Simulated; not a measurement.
# PrSi2Ru2, r2SCAN: a self-consistent calculation at fixed positions

Program: an electronic-structure code (development build), plane waves with its own PAW datasets. The cell is a known structure type with other elements put in, at an estimated volume. It was generated, and needn't be a real material.

## Input

Lengths are in Å, energies in eV and positions fractional. Keys for the starting density, mixing and convergence are left out.

```yaml
crystal:
  lattice:
    - [0.0, 4.28649126, 0.0]
    - [4.28649126, 0.0, 0.0]
    - [2.14324614, 2.14324614, -4.88012444]
  atoms:
    - { symbol: Pr, position: [0.0, 0.0, 0.0] }
    - { symbol: Si, position: [0.378, 0.378, 0.244] }
    - { symbol: Si, position: [0.622, 0.622, 0.756] }
    - { symbol: Ru, position: [0.75, 0.25, 0.5] }
    - { symbol: Ru, position: [0.25, 0.75, 0.5] }
kpoints:
  mp_grid: { grid: [5, 5, 4], shift: [0.0, 0.0, 0.0] }
magnetization:
  spin_polarized: true
scf:
  occupations: { method: tetrahedron }
hamiltonian:
  pseudopotentials: { kind: paw }
  xc: r2scan
basis:
  ecutwfc: 500
```

## Result

- Free energy: -20012.5185 eV per cell, -4002.5037 eV per atom (its zero depends on the PAW datasets)
- Valence electrons: 53
- k-points at the start of the run: 51 (the crystal's symmetry wasn't imposed)
- Spin: collinear
- Total spin moment of the cell: about 2.4 μB

Electrons near each atom are the smooth valence density's integral over a sphere (radii in Å: Pr 1.40, Si 1.40, Ru 1.40). The spheres may overlap, only waves up to 11 Å⁻¹ are summed, and the values aren't ionic charges. The spin moments are the program's own, from other spheres that don't overlap.

| Atom | Electrons | Spin moment, μB |
|---|---|---|
| Pr 1 | 10.39 | 2.15 |
| Si 2 | 3.75 | 0.01 |
| Si 3 | 3.75 | 0.01 |
| Ru 4 | 15.26 | -0.03 |
| Ru 5 | 15.26 | -0.03 |

Long-wave Fourier components of the smooth valence density, as its integral over the cell times exp(-iG·r), in electrons:

| h k l | d, Å | Re | Im |
|---|---|---|---|
| 0 0 1 | 4.880 | -17.0 | 0.00 |
| 0 1 1 | 3.925 | 4.90 | 0.00 |
| 1 0 1 | 3.925 | 4.89 | 0.00 |
| 0 1 0 | 3.925 | 4.90 | 0.00 |
| 1 0 0 | 3.925 | 4.89 | 0.00 |
| 1 -1 0 | 3.031 | -11.7 | 0.00 |
| 1 1 1 | 3.031 | -11.7 | 0.00 |
| 0 1 2 | 2.591 | 5.29 | 0.00 |
| 1 0 2 | 2.591 | 5.28 | 0.00 |
| 0 1 -1 | 2.591 | 5.29 | 0.00 |
| 1 0 -1 | 2.591 | 5.29 | 0.00 |
| 1 1 2 | 2.575 | 20.9 | 0.00 |
| 1 -1 1 | 2.575 | 20.9 | 0.00 |
| 1 -1 -1 | 2.575 | 20.9 | 0.00 |

This state isn't known to be the ground state. An open f shell has many self-consistent states, and a run often ends in a higher one.
